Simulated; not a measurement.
# BaMn2O3, PBE +U: a self-consistent calculation at fixed positions

Program: an electronic-structure code (development build), plane waves with its own PAW datasets. The cell matches entry 2002227 of the Crystallography Open Database, at 1.009 times its volume per atom.

## Input

Lengths are in Å, energies in eV and positions fractional. Keys for the starting density, mixing and convergence are left out.

```yaml
crystal:
  lattice:
    - [-5.4996013, 2.19893788, 1.7812149]
    - [5.4996013, -2.19893788, 1.7812149]
    - [5.4996013, 2.19893788, -1.7812149]
  atoms:
    - { symbol: Ba, position: [0.5, 0.5, 0.0] }
    - { symbol: Mn, position: [0.5, 0.1883, 0.6883], spin: 4.5 }
    - { symbol: Mn, position: [0.5, 0.8117, 0.3117], spin: -4.5 }
    - { symbol: O, position: [0.0, 0.203, 0.203] }
    - { symbol: O, position: [0.0, 0.797, 0.797] }
    - { symbol: O, position: [0.5, 0.0, 0.5] }
kpoints:
  mp_grid: { grid: [6, 5, 5], shift: [0.0, 0.5, 0.5] }
magnetization:
  spin_polarized: true
scf:
  occupations: { method: fermi_dirac, width: 0.1263 }
hamiltonian:
  pseudopotentials: { kind: paw }
  xc: pbe
  hubbard: { projectors: atomic, sites: [{ species: Mn, l: d, u_eff: 5.55 }] }
basis:
  ecutwfc: 420
```

## Result

- Free energy: -15449.5893 eV per cell, -2574.9316 eV per atom (its zero depends on the PAW datasets)
- Energy extrapolated to zero smearing: -15449.5890 eV per cell
- Valence electrons: 58
- k-points at the start of the run: 76
- Spin: collinear
- Total spin moment of the cell: about 0.0 μB

Electrons near each atom are the smooth valence density's integral over a sphere (radii in Å: Ba 1.40, Mn 1.40, O 0.95). The spheres may overlap, only waves up to 11 Å⁻¹ are summed, and the values aren't ionic charges. The spin moments are the program's own, from other spheres that don't overlap.

| Atom | Electrons | Spin moment, μB |
|---|---|---|
| Ba 1 | 7.42 | 0.00 |
| Mn 2 | 14.23 | 4.10 |
| Mn 3 | 14.23 | -4.10 |
| O 4 | 5.69 | -0.01 |
| O 5 | 5.69 | 0.01 |
| O 6 | 5.66 | 0.00 |

Long-wave Fourier components of the smooth valence density, as its integral over the cell times exp(-iG·r), in electrons:

| h k l | d, Å | Re | Im |
|---|---|---|---|
| 1 -1 -1 | 5.500 | -15.4 | 0.00 |
| 0 0 1 | 4.084 | -5.86 | 0.00 |
| 1 -1 0 | 4.084 | -5.86 | 0.00 |
| 0 1 0 | 3.389 | 11.9 | 0.00 |
| 1 0 -1 | 3.389 | 11.9 | 0.00 |
| 1 -1 -2 | 2.816 | 10.1 | 0.00 |
| 2 -2 -1 | 2.816 | 10.1 | 0.00 |
| 0 1 -1 | 2.768 | -18.3 | 0.00 |
| 1 0 0 | 2.768 | -18.3 | 0.00 |
| 2 -2 -2 | 2.750 | 10.9 | 0.00 |
| 1 -2 -1 | 2.555 | -21.8 | 0.00 |
| 2 -1 -2 | 2.555 | -21.8 | 0.00 |
| 0 1 1 | 2.473 | 0.42 | 0.00 |
| 1 0 -2 | 2.473 | 0.42 | 0.00 |

This state isn't known to be the ground state.
